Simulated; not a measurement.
# BaTiO3, r2SCAN with spin-orbit coupling: a self-consistent calculation at fixed positions

Program: an electronic-structure code (development build), plane waves with its own PAW datasets. The cell is strained, with displaced atoms. It was generated, and needn't be a real material.

## Input

Lengths are in Å, energies in eV and positions fractional. Keys for the starting density, mixing and convergence are left out.

```yaml
crystal:
  lattice:
    - [-3.837926, -0.002231, -0.137108]
    - [0.096241, -2.732673, 2.794946]
    - [0.099415, 2.690913, 2.753295]
  atoms:
    - { symbol: Ba, position: [0.038355, 0.031809, 0.97384] }
    - { symbol: Ti, position: [0.471196, 0.533013, 0.523803], spin: 1, spin_axis: [0.02581, 0.69873, 0.71492] }
    - { symbol: O, position: [0.981586, 0.377377, 0.408984] }
    - { symbol: O, position: [0.537689, 0.973548, 0.486981] }
    - { symbol: O, position: [0.523441, 0.523001, 0.980771] }
kpoints:
  mp_grid: { grid: [5, 5, 5], shift: [0.0, 0.5, 0.5] }
magnetization:
  noncollinear: true
  spin_orbit: true
scf:
  occupations: { method: gaussian, width: 0.0361 }
hamiltonian:
  pseudopotentials: { kind: paw_fr }
  xc: r2scan
basis:
  ecutwfc: 500
```

## Result

- Free energy: -10166.9853 eV per cell, -2033.3971 eV per atom (its zero depends on the PAW datasets)
- Energy extrapolated to zero smearing: -10166.9853 eV per cell
- Valence electrons: 40
- k-points at the start of the run: 125
- Spin: spinor wavefunctions, with every site's spin moment under 0.01 μB

Electrons near each atom are the smooth valence density's integral over a sphere (radii in Å: Ba 1.40, Ti 1.40, O 0.95). The spheres may overlap, only waves up to 11 Å⁻¹ are summed, and the values aren't ionic charges.

| Atom | Electrons |
|---|---|
| Ba 1 | 7.66 |
| Ti 2 | 12.47 |
| O 3 | 5.81 |
| O 4 | 5.85 |
| O 5 | 5.85 |

Long-wave Fourier components of the smooth valence density, as its integral over the cell times exp(-iG·r), in electrons:

| h k l | d, Å | Re | Im |
|---|---|---|---|
| 0 1 0 | 3.904 | -6.98 | -1.23 |
| 0 0 1 | 3.845 | -7.68 | -0.46 |
| 1 0 0 | 3.831 | -8.33 | -0.20 |
| 1 -1 0 | 2.803 | 6.26 | 6.84 |
| 1 0 -1 | 2.785 | 5.20 | 2.77 |
| 0 1 1 | 2.769 | 1.77 | 0.77 |
| 0 1 -1 | 2.712 | 5.07 | 0.20 |
| 1 1 0 | 2.670 | 6.14 | -5.52 |
| 1 0 1 | 2.648 | 5.84 | -3.19 |
| 1 -1 -1 | 2.324 | 5.05 | -9.06 |
| 1 1 -1 | 2.215 | 5.88 | -2.39 |
| 1 -1 1 | 2.211 | 6.49 | -2.09 |
| 1 1 1 | 2.172 | 3.37 | 3.51 |
| 0 2 0 | 1.952 | 10.7 | 1.02 |

This state isn't known to be the ground state.
